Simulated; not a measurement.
# Ir4Mn12N4, RPBE: a self-consistent calculation at fixed positions

Program: an electronic-structure code (development build), plane waves with its own PAW datasets. The cell is strained, with displaced atoms. It was generated, and needn't be a real material.

## Input

Lengths are in Å, energies in eV and positions fractional. Keys for the starting density, mixing and convergence are left out.

```yaml
crystal:
  lattice:
    - [7.38291, 0.135308, 0.058049]
    - [0.135308, 7.767489, 0.125316]
    - [0.029024, 0.062658, 3.873952]
  atoms:
    - { symbol: Ir, position: [0.008928, 0.988889, 0.014185] }
    - { symbol: Ir, position: [0.004083, 0.497452, 0.00838] }
    - { symbol: Ir, position: [0.516475, 0.998712, 0.995844] }
    - { symbol: Ir, position: [0.501778, 0.493355, 0.018834] }
    - { symbol: Mn, position: [0.998088, 0.245313, 0.487507] }
    - { symbol: Mn, position: [0.999191, 0.762584, 0.495274] }
    - { symbol: Mn, position: [0.510184, 0.250231, 0.487764] }
    - { symbol: Mn, position: [0.497053, 0.752834, 0.500772] }
    - { symbol: Mn, position: [0.266899, 0.995692, 0.46732] }
    - { symbol: Mn, position: [0.250016, 0.50453, 0.479863] }
    - { symbol: Mn, position: [0.761933, 0.022183, 0.476625] }
    - { symbol: Mn, position: [0.759134, 0.508039, 0.495828] }
    - { symbol: Mn, position: [0.254924, 0.272766, 0.00337] }
    - { symbol: Mn, position: [0.243507, 0.764147, 0.976984] }
    - { symbol: Mn, position: [0.747276, 0.254008, 0.993055] }
    - { symbol: Mn, position: [0.751007, 0.738152, 0.024185] }
    - { symbol: "N", position: [0.245897, 0.26116, 0.50966] }
    - { symbol: "N", position: [0.231319, 0.752787, 0.473447] }
    - { symbol: "N", position: [0.751486, 0.248234, 0.501145] }
    - { symbol: "N", position: [0.745421, 0.757576, 0.483954] }
kpoints:
  mp_grid: { grid: [3, 3, 5], shift: [0.5, 0.5, 0.5] }
magnetization:
  spin_polarized: false
scf:
  occupations: { method: fermi_dirac }
  lower_state_search: "off"
hamiltonian:
  pseudopotentials: { kind: paw }
  xc: rpbe
basis:
  ecutwfc: 420
```

## Result

- Free energy: -96179.4035 eV per cell, -4808.9702 eV per atom (its zero depends on the PAW datasets)
- Energy extrapolated to zero smearing: -96178.9439 eV per cell
- Valence electrons: 268
- k-points at the start of the run: 23
- Spin: not polarised

Electrons near each atom are the smooth valence density's integral over a sphere (radii in Å: Ir 1.40, Mn 1.40, N 1.02). The spheres may overlap, only waves up to 11 Å⁻¹ are summed, and the values aren't ionic charges.

| Atom | Electrons |
|---|---|
| Ir 1 | 16.06 |
| Ir 2 | 16.04 |
| Ir 3 | 15.99 |
| Ir 4 | 16.03 |
| Mn 5 | 15.56 |
| Mn 6 | 15.84 |
| Mn 7 | 15.54 |
| Mn 8 | 15.33 |
| Mn 9 | 15.13 |
| Mn 10 | 15.33 |
| Mn 11 | 15.51 |
| Mn 12 | 15.15 |
| Mn 13 | 15.24 |
| Mn 14 | 15.30 |
| Mn 15 | 15.30 |
| Mn 16 | 15.34 |
| N 17 | 5.22 |
| N 18 | 5.37 |
| N 19 | 5.45 |
| N 20 | 5.28 |

Long-wave Fourier components of the smooth valence density, as its integral over the cell times exp(-iG·r), in electrons:

| h k l | d, Å | Re | Im |
|---|---|---|---|
| 0 1 0 | 7.761 | -0.51 | -0.13 |
| 1 0 0 | 7.379 | 1.01 | 1.45 |
| 1 1 0 | 5.445 | 3.38 | 3.26 |
| 1 -1 0 | 5.255 | -3.05 | -1.81 |
| 0 2 0 | 3.880 | -13.8 | 5.69 |
| 0 0 1 | 3.872 | -13.9 | -11.6 |
| 2 0 0 | 3.689 | -14.0 | -1.47 |
| 0 1 1 | 3.510 | -2.82 | -0.37 |
| 1 2 0 | 3.486 | 11.0 | -0.24 |
| 1 0 1 | 3.449 | 0.07 | -1.50 |
| 0 1 -1 | 3.421 | -2.75 | 1.23 |
| 1 0 -1 | 3.408 | -1.53 | 0.24 |
| 1 -2 0 | 3.385 | -11.0 | -2.42 |
| 2 1 0 | 3.379 | 3.68 | 0.56 |

This state isn't known to be the ground state.
